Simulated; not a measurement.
# Ge2Co2, a composed functional: a self-consistent calculation at fixed positions

Program: an electronic-structure code (development build), plane waves with its own PAW datasets. The cell is a crystal's, with a point defect. It was generated, and needn't be a real material.

## Input

Lengths are in Å, energies in eV and positions fractional. Keys for the starting density, mixing and convergence are left out.

```yaml
crystal:
  lattice:
    - [0.011002, 3.993855, 0.042784]
    - [3.993103, 0.011002, 0.023621]
    - [1.972077, 1.948134, -5.019204]
  atoms:
    - { symbol: Ge, position: [0.396574, 0.380718, 0.26629] }
    - { symbol: Ge, position: [0.660499, 0.664441, 0.723849] }
    - { symbol: Co, position: [0.770606, 0.220281, 0.4859] }
    - { symbol: Co, position: [0.211405, 0.753278, 0.538776] }
kpoints:
  mp_grid: { grid: [3, 3, 2], shift: [0, 0, 0] }
magnetization:
  spin_polarized: false
scf:
  occupations: { method: fermi_dirac }
hamiltonian:
  pseudopotentials: { kind: paw }
  xc: { exchange: pbe, correlation: pbe, exx: { coeff: 0.058 } }
basis:
  ecutwfc: 420
```

## Result

The hybrid ran on the mesh above. Its free energy and density were then corrected to a 5×5×4 mesh, by adding the change that a PBE run showed between the two meshes.

- Free energy: -18839.6767 eV per cell, -4709.9192 eV per atom (its zero depends on the PAW datasets)
- Valence electrons: 62
- k-points at the start of the run: 10
- Spin: not polarised

Electrons near each atom are the smooth valence density's integral over a sphere (radii in Å: Ge 1.40, Co 1.39). The spheres may overlap, only waves up to 11 Å⁻¹ are summed, and the values aren't ionic charges.

| Atom | Electrons |
|---|---|
| Ge 1 | 13.06 |
| Ge 2 | 13.46 |
| Co 3 | 16.97 |
| Co 4 | 16.93 |

Long-wave Fourier components of the smooth valence density, as its integral over the cell times exp(-iG·r), in electrons:

| h k l | d, Å | Re | Im |
|---|---|---|---|
| 0 0 1 | 5.051 | -33.0 | 2.23 |
| 1 0 0 | 3.741 | -9.08 | 2.89 |
| 0 1 0 | 3.728 | -10.4 | 2.15 |
| 0 1 1 | 3.699 | -22.0 | 1.57 |
| 1 0 1 | 3.687 | -14.1 | 2.01 |
| 1 1 1 | 2.831 | -6.44 | -6.94 |
| 1 -1 0 | 2.816 | -4.79 | -0.10 |
| 1 0 -1 | 2.602 | 6.28 | -4.14 |
| 0 1 -1 | 2.589 | 16.3 | -2.38 |
| 0 1 2 | 2.559 | 23.9 | -1.85 |
| 1 0 2 | 2.548 | 11.4 | -1.44 |
| 0 0 2 | 2.526 | 4.66 | -4.38 |
| 1 1 0 | 2.495 | 19.9 | 4.01 |
| 1 -1 -1 | 2.467 | 18.9 | 1.12 |

This state isn't known to be the ground state.
